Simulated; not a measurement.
# Pr2Ba2Br8, r2SCAN: a self-consistent calculation at fixed positions

Program: an electronic-structure code (development build), plane waves with its own PAW datasets. The cell is a known structure type with other elements put in, then strained and with its atoms displaced. It was generated, and needn't be a real material.

## Input

Lengths are in Å, energies in eV and positions fractional. Keys for the starting density, mixing and convergence are left out.

```yaml
crystal:
  lattice:
    - [-1.932651, 0.177326, 8.000686]
    - [6.852049, -0.1059, -0.12379]
    - [2.351811, 6.992151, 4.066935]
  atoms:
    - { symbol: Pr, position: [0.015918, 0.757958, 0.978197] }
    - { symbol: Pr, position: [0.984728, 0.261066, 0.981379] }
    - { symbol: Ba, position: [0.620899, 0.899832, 0.756717] }
    - { symbol: Ba, position: [0.385267, 0.103665, 0.255286] }
    - { symbol: Br, position: [0.220525, 0.477729, 0.146109] }
    - { symbol: Br, position: [0.637762, 0.802701, 0.156921] }
    - { symbol: Br, position: [0.787271, 0.538256, 0.798886] }
    - { symbol: Br, position: [0.398727, 0.091156, 0.875032] }
    - { symbol: Br, position: [0.223449, 0.69778, 0.636659] }
    - { symbol: Br, position: [0.08218, 0.200969, 0.671947] }
    - { symbol: Br, position: [0.719816, 0.297998, 0.338311] }
    - { symbol: Br, position: [0.988503, 0.814422, 0.369363] }
kpoints:
  mp_grid: { grid: [3, 3, 3], shift: [0.5, 0.0, 0.0] }
magnetization:
  spin_polarized: false
scf:
  occupations: { method: fermi_dirac }
  lower_state_search: standard
hamiltonian:
  pseudopotentials: { kind: paw }
  xc: r2scan
basis:
  ecutwfc: 500
```

## Result

- Free energy: -48189.4711 eV per cell, -4015.7893 eV per atom (its zero depends on the PAW datasets)
- Energy extrapolated to zero smearing: -48189.1259 eV per cell
- Valence electrons: 102
- k-points at the start of the run: 14
- Spin: not polarised

Electrons near each atom are the smooth valence density's integral over a sphere (radii in Å: Pr 1.40, Ba 1.40, Br 1.40). The spheres may overlap, only waves up to 11 Å⁻¹ are summed, and the values aren't ionic charges.

| Atom | Electrons |
|---|---|
| Pr 1 | 10.48 |
| Pr 2 | 10.55 |
| Ba 3 | 7.45 |
| Ba 4 | 7.36 |
| Br 5 | 6.14 |
| Br 6 | 6.16 |
| Br 7 | 6.17 |
| Br 8 | 6.33 |
| Br 9 | 6.22 |
| Br 10 | 6.25 |
| Br 11 | 6.16 |
| Br 12 | 6.15 |

Long-wave Fourier components of the smooth valence density, as its integral over the cell times exp(-iG·r), in electrons:

| h k l | d, Å | Re | Im |
|---|---|---|---|
| 1 0 1 | 7.019 | 8.15 | 5.51 |
| 0 0 1 | 6.950 | 20.4 | 3.19 |
| 1 0 0 | 6.802 | 14.8 | -1.40 |
| 0 1 0 | 6.034 | 7.22 | 2.61 |
| 0 1 1 | 5.936 | -5.21 | 0.36 |
| 1 -1 0 | 5.873 | -7.97 | -3.55 |
| 1 -1 1 | 4.590 | -4.43 | 1.38 |
| 1 1 1 | 4.561 | -1.44 | -5.18 |
| 1 -1 -1 | 4.388 | 4.92 | 4.59 |
| 1 0 2 | 4.070 | 9.51 | -1.82 |
| 2 0 1 | 3.980 | 17.0 | 4.56 |
| 1 0 -1 | 3.943 | 8.21 | -3.32 |
| 0 1 -1 | 3.836 | 1.87 | -1.23 |
| 1 1 2 | 3.825 | 12.0 | 5.32 |

This state isn't known to be the ground state.
